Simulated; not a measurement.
# Th2Ga4, PBEsol: a self-consistent calculation at fixed positions

Program: an electronic-structure code (development build), plane waves with its own PAW datasets. The cell matches entry 1522653 of the Crystallography Open Database, at 0.992 times its volume per atom.

## Input

Lengths are in Å, energies in eV and positions fractional. Keys for the starting density, mixing and convergence are left out.

```yaml
crystal:
  lattice:
    - [0.0, 4.235765, 0.0]
    - [4.235765, 0.0, 0.0]
    - [2.117882, 2.117882, -7.331055]
  atoms:
    - { symbol: Th, position: [0.0, 0.0, 0.0] }
    - { symbol: Th, position: [0.75, 0.25, 0.5] }
    - { symbol: Ga, position: [0.4166, 0.4166, 0.1668] }
    - { symbol: Ga, position: [0.1666, 0.6666, 0.6668] }
    - { symbol: Ga, position: [0.3334, 0.8334, 0.3332] }
    - { symbol: Ga, position: [0.5834, 0.5834, 0.8332] }
kpoints:
  mp_grid: { grid: [5, 5, 3], shift: [0.0, 0.0, 0.0] }
magnetization:
  spin_polarized: false
scf:
  occupations: { method: fermi_dirac, width: 0.0116 }
  lower_state_search: "off"
hamiltonian:
  pseudopotentials: { kind: paw }
  xc: pbesol
basis:
  ecutwfc: 420
```

## Result

- Free energy: -41089.0668 eV per cell, -6848.1778 eV per atom (its zero depends on the PAW datasets)
- Energy extrapolated to zero smearing: -41089.0668 eV per cell
- Valence electrons: 76
- k-points at the start of the run: 24
- Spin: not polarised

Electrons near each atom are the smooth valence density's integral over a sphere (radii in Å: Th 1.40, Ga 1.40). The spheres may overlap, only waves up to 11 Å⁻¹ are summed, and the values aren't ionic charges.

| Atom | Electrons |
|---|---|
| Th 1 | 8.48 |
| Th 2 | 8.48 |
| Ga 3 | 12.36 |
| Ga 4 | 12.36 |
| Ga 5 | 12.36 |
| Ga 6 | 12.36 |

Long-wave Fourier components of the smooth valence density, as its integral over the cell times exp(-iG·r), in electrons:

| h k l | d, Å | Re | Im |
|---|---|---|---|
| 0 1 0 | 4.069 | -12.0 | 12.0 |
| 0 1 1 | 4.069 | -12.0 | -12.0 |
| 1 0 0 | 4.069 | -12.0 | -12.0 |
| 1 0 1 | 4.069 | -12.0 | 12.0 |
| 0 0 2 | 3.666 | -9.54 | 0.00 |
| 0 1 -1 | 3.201 | 4.20 | 4.20 |
| 1 0 -1 | 3.201 | 4.20 | -4.20 |
| 0 1 2 | 3.201 | 4.20 | -4.20 |
| 1 0 2 | 3.201 | 4.20 | 4.20 |
| 1 1 0 | 2.773 | 23.5 | 0.00 |
| 1 1 2 | 2.773 | 23.5 | 0.00 |
| 1 -1 1 | 2.773 | 23.5 | 0.00 |
| 1 -1 -1 | 2.773 | 23.5 | 0.00 |
| 0 1 3 | 2.411 | 15.9 | 15.9 |

This state isn't known to be the ground state.
